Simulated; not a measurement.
# Pt4Ba4, PBE: a self-consistent calculation at fixed positions

Program: an electronic-structure code (development build), plane waves with its own PAW datasets. The cell is strained, with displaced atoms. It was generated, and needn't be a real material.

## Input

Lengths are in Å, energies in eV and positions fractional. Keys for the starting density, mixing and convergence are left out.

```yaml
crystal:
  lattice:
    - [2.491473, 4.369266, -5.272091]
    - [-2.538254, 4.353507, -0.034557]
    - [2.552881, 4.319185, 5.260272]
  atoms:
    - { symbol: Pt, position: [0.978727, 0.965129, 0.996884] }
    - { symbol: Pt, position: [0.550166, 0.95433, 0.511358] }
    - { symbol: Pt, position: [0.256853, 0.917942, 0.754271] }
    - { symbol: Pt, position: [0.778236, 0.939238, 0.24356] }
    - { symbol: Ba, position: [0.103443, 0.288332, 0.312892] }
    - { symbol: Ba, position: [0.516434, 0.304428, 0.804905] }
    - { symbol: Ba, position: [0.438231, 0.670659, 0.222981] }
    - { symbol: Ba, position: [0.943759, 0.669983, 0.734811] }
kpoints:
  mp_grid: { grid: [3, 4, 3], shift: [0.0, 0.0, 0.5] }
magnetization:
  spin_polarized: false
scf:
  occupations: { method: fermi_dirac, width: 0.0105 }
  lower_state_search: "off"
hamiltonian:
  pseudopotentials: { kind: paw }
  xc: pbe
basis:
  ecutwfc: 420
```

## Result

- Free energy: -73894.8917 eV per cell, -9236.8615 eV per atom (its zero depends on the PAW datasets)
- Energy extrapolated to zero smearing: -73894.8912 eV per cell
- Valence electrons: 112
- k-points at the start of the run: 19
- Spin: not polarised

Electrons near each atom are the smooth valence density's integral over a sphere (radii in Å: Pt 1.40, Ba 1.40). The spheres may overlap, only waves up to 11 Å⁻¹ are summed, and the values aren't ionic charges.

| Atom | Electrons |
|---|---|
| Pt 1 | 17.19 |
| Pt 2 | 17.06 |
| Pt 3 | 17.03 |
| Pt 4 | 17.13 |
| Ba 5 | 7.45 |
| Ba 6 | 7.47 |
| Ba 7 | 7.43 |
| Ba 8 | 7.53 |

Long-wave Fourier components of the smooth valence density, as the integral over the cell of the density times exp(-iG·r), in electrons:

| h k l | d, Å | Re | Im |
|---|---|---|---|
| 0 0 1 | 6.740 | 1.32 | 1.80 |
| 1 0 0 | 6.706 | 1.38 | 2.85 |
| 1 0 -1 | 5.266 | 3.07 | 1.54 |
| 1 1 0 | 4.570 | 0.77 | 8.45 |
| 0 1 1 | 4.521 | -1.44 | 0.04 |
| 0 1 0 | 4.381 | 44.1 | 18.5 |
| 1 0 1 | 4.367 | 42.4 | -4.12 |
| 1 1 1 | 4.349 | 42.0 | 13.2 |
| 1 1 -1 | 3.392 | 15.1 | -0.04 |
| 0 0 2 | 3.370 | -14.3 | 1.87 |
| 2 1 0 | 3.369 | -15.2 | -4.86 |
| 2 0 0 | 3.353 | 9.37 | 2.05 |
| 1 -1 -1 | 3.344 | -13.4 | 5.50 |
| 0 1 2 | 3.338 | 14.8 | -7.57 |

This state isn't known to be the ground state.
